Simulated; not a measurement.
# Ga5As5In2Co3S2, PBE: a self-consistent calculation at fixed positions

Program: an electronic-structure code (development build), plane waves with its own PAW datasets. The cell is a stack of two films. It was generated, and needn't be a real material.

## Input

Lengths are in Å, energies in eV and positions fractional. Keys for the starting density, mixing and convergence are left out.

```yaml
crystal:
  lattice:
    - [4.577677, 0.008437, 0.063377]
    - [2.211536, 4.001563, 0.02624]
    - [0.237391, -0.018748, 18.055036]
  atoms:
    - { symbol: Ga, position: [0.816947, 0.875405, 0.092204] }
    - { symbol: Ga, position: [0.091287, 0.179249, 0.219236] }
    - { symbol: Ga, position: [0.435516, 0.496994, 0.348006] }
    - { symbol: Ga, position: [0.754386, 0.868111, 0.479728] }
    - { symbol: Ga, position: [0.158773, 0.164666, 0.60577] }
    - { symbol: As, position: [0.089828, 0.170928, 0.036235] }
    - { symbol: As, position: [0.501434, 0.49162, 0.15606] }
    - { symbol: As, position: [0.758464, 0.925954, 0.281122] }
    - { symbol: As, position: [0.112054, 0.199299, 0.403429] }
    - { symbol: As, position: [0.417115, 0.554518, 0.545955] }
    - { symbol: In, position: [0.013238, 0.951303, 0.923895] }
    - { symbol: Co, position: [0.750228, 0.120135, 0.748753] }
    - { symbol: Co, position: [0.534197, 0.455954, 0.910996] }
    - { symbol: Co, position: [0.55522, 0.951271, 0.922803] }
    - { symbol: S, position: [0.069315, 0.916287, 0.678225] }
    - { symbol: S, position: [0.246417, 0.380837, 0.824327] }
    - { symbol: In, position: [0.670327, 0.606045, 0.770518] }
kpoints:
  mp_grid: { grid: [5, 5, 1], shift: [0.0, 0.0, 0.5] }
magnetization:
  spin_polarized: false
scf:
  occupations: { method: fermi_dirac }
  lower_state_search: "off"
hamiltonian:
  pseudopotentials: { kind: paw }
  xc: pbe
basis:
  ecutwfc: 420
```

## Result

- Free energy: -71562.9427 eV per cell, -4209.5849 eV per atom (its zero depends on the PAW datasets)
- Energy extrapolated to zero smearing: -71562.7038 eV per cell
- Valence electrons: 229
- k-points at the start of the run: 13
- Spin: not polarised

Electrons near each atom are the smooth valence density's integral over a sphere (radii in Å: Ga 1.40, As 1.40, In 1.40, Co 1.39, S 1.32). The spheres may overlap, only waves up to 11 Å⁻¹ are summed, and the values aren't ionic charges.

| Atom | Electrons |
|---|---|
| Ga 1 | 11.84 |
| Ga 2 | 11.80 |
| Ga 3 | 11.76 |
| Ga 4 | 11.68 |
| Ga 5 | 12.41 |
| As 6 | 14.03 |
| As 7 | 13.79 |
| As 8 | 13.85 |
| As 9 | 13.78 |
| As 10 | 13.79 |
| In 11 | 12.26 |
| Co 12 | 17.70 |
| Co 13 | 17.13 |
| Co 14 | 17.13 |
| S 15 | 6.37 |
| S 16 | 5.42 |
| In 17 | 11.85 |

Long-wave Fourier components of the smooth valence density, as its integral over the cell times exp(-iG·r), in electrons:

| h k l | d, Å | Re | Im |
|---|---|---|---|
| 0 0 1 | 18.050 | 18.5 | 4.48 |
| 0 0 2 | 9.025 | 4.11 | 19.4 |
| 0 0 3 | 6.017 | -5.99 | 12.9 |
| 0 0 4 | 4.513 | -1.45 | 10.6 |
| 1 0 0 | 4.002 | -12.1 | 17.7 |
| 0 1 0 | 3.998 | 23.0 | -17.9 |
| 1 1 0 | 3.942 | 24.1 | 0.12 |
| 1 0 1 | 3.927 | -16.6 | 4.01 |
| 0 1 -1 | 3.905 | 11.3 | -2.48 |
| 0 1 1 | 3.901 | 10.3 | 1.90 |
| 1 0 -1 | 3.886 | 4.57 | 26.5 |
| 1 1 1 | 3.869 | 6.89 | 9.34 |
| 1 1 -1 | 3.833 | 4.59 | -8.46 |
| 1 0 2 | 3.692 | -10.3 | -40.4 |

This state isn't known to be the ground state.
